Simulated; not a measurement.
# Hg8In8Al, r2SCAN: a self-consistent calculation at fixed positions

Program: an electronic-structure code (development build), plane waves with its own PAW datasets. The cell is a crystal's, with a point defect. It was generated, and needn't be a real material.

## Input

Lengths are in Å, energies in eV and positions fractional. Keys for the starting density, mixing and convergence are left out.

```yaml
crystal:
  lattice:
    - [5.221771, 3.008575, 0.03922]
    - [-3.655849, 6.319685, -0.007344]
    - [0.139582, -4.142866, 8.553575]
  atoms:
    - { symbol: Hg, position: [0.002284, 0.002133, 0.003017] }
    - { symbol: Hg, position: [0.992393, 0.995264, 0.493034] }
    - { symbol: Hg, position: [0.997865, 0.496025, 0.996653] }
    - { symbol: Hg, position: [0.006231, 0.503893, 0.50037] }
    - { symbol: Hg, position: [0.497561, 0.758065, 0.996273] }
    - { symbol: Hg, position: [0.493571, 0.743328, 0.497002] }
    - { symbol: Hg, position: [0.505031, 0.250357, 0.997083] }
    - { symbol: Hg, position: [0.501216, 0.258064, 0.500658] }
    - { symbol: In, position: [0.262487, 0.371272, 0.248666] }
    - { symbol: In, position: [0.251174, 0.379875, 0.752446] }
    - { symbol: In, position: [0.249525, 0.867979, 0.249479] }
    - { symbol: In, position: [0.253651, 0.870955, 0.74956] }
    - { symbol: In, position: [0.751037, 0.132122, 0.251091] }
    - { symbol: In, position: [0.756759, 0.129399, 0.74881] }
    - { symbol: In, position: [0.754206, 0.626778, 0.246365] }
    - { symbol: In, position: [0.758928, 0.625124, 0.749913] }
    - { symbol: Al, position: [0.60975, 0.971867, 0.383874] }
kpoints:
  mp_grid: { grid: [3, 3, 2], shift: [0.0, 0.0, 0.0] }
magnetization:
  spin_polarized: false
scf:
  occupations: { method: cold, width: 0.0618 }
  lower_state_search: "off"
hamiltonian:
  pseudopotentials: { kind: paw }
  xc: r2scan
basis:
  ecutwfc: 500
```

## Result

- Free energy: -156052.3080 eV per cell, -9179.5475 eV per atom (its zero depends on the PAW datasets)
- Energy extrapolated to zero smearing: -156052.3054 eV per cell
- Valence electrons: 267
- k-points at the start of the run: 10
- Spin: not polarised

Electrons near each atom are the smooth valence density's integral over a sphere (radii in Å: Hg 1.40, In 1.40, Al 1.40). The spheres may overlap, only waves up to 11 Å⁻¹ are summed, and the values aren't ionic charges.

| Atom | Electrons |
|---|---|
| Hg 1 | 18.66 |
| Hg 2 | 18.84 |
| Hg 3 | 18.68 |
| Hg 4 | 18.67 |
| Hg 5 | 18.68 |
| Hg 6 | 18.78 |
| Hg 7 | 18.67 |
| Hg 8 | 18.93 |
| In 9 | 11.45 |
| In 10 | 11.43 |
| In 11 | 11.68 |
| In 12 | 11.44 |
| In 13 | 11.65 |
| In 14 | 11.45 |
| In 15 | 11.54 |
| In 16 | 11.44 |
| Al 17 | 3.60 |

Long-wave Fourier components of the smooth valence density, as its integral over the cell times exp(-iG·r), in electrons:

| h k l | d, Å | Re | Im |
|---|---|---|---|
| 0 0 1 | 8.562 | -1.42 | -1.89 |
| 0 1 -1 | 6.721 | 0.21 | 1.31 |
| 0 1 0 | 6.711 | 0.26 | 0.81 |
| 1 0 0 | 5.884 | -1.27 | 1.13 |
| 1 0 -1 | 5.428 | 0.25 | -1.40 |
| 1 -1 0 | 4.628 | -2.63 | 1.25 |
| 1 1 -1 | 4.621 | -2.36 | -3.06 |
| 0 1 -2 | 4.501 | 1.00 | -1.68 |
| 0 1 1 | 4.492 | 0.96 | -4.14 |
| 1 0 1 | 4.423 | 1.50 | 0.57 |
| 0 0 2 | 4.281 | 48.1 | 4.07 |
| 1 -1 1 | 4.255 | -1.08 | -2.82 |
| 1 1 0 | 4.245 | 2.06 | 2.60 |
| 1 -1 -1 | 3.909 | -0.95 | 0.40 |

This state isn't known to be the ground state.
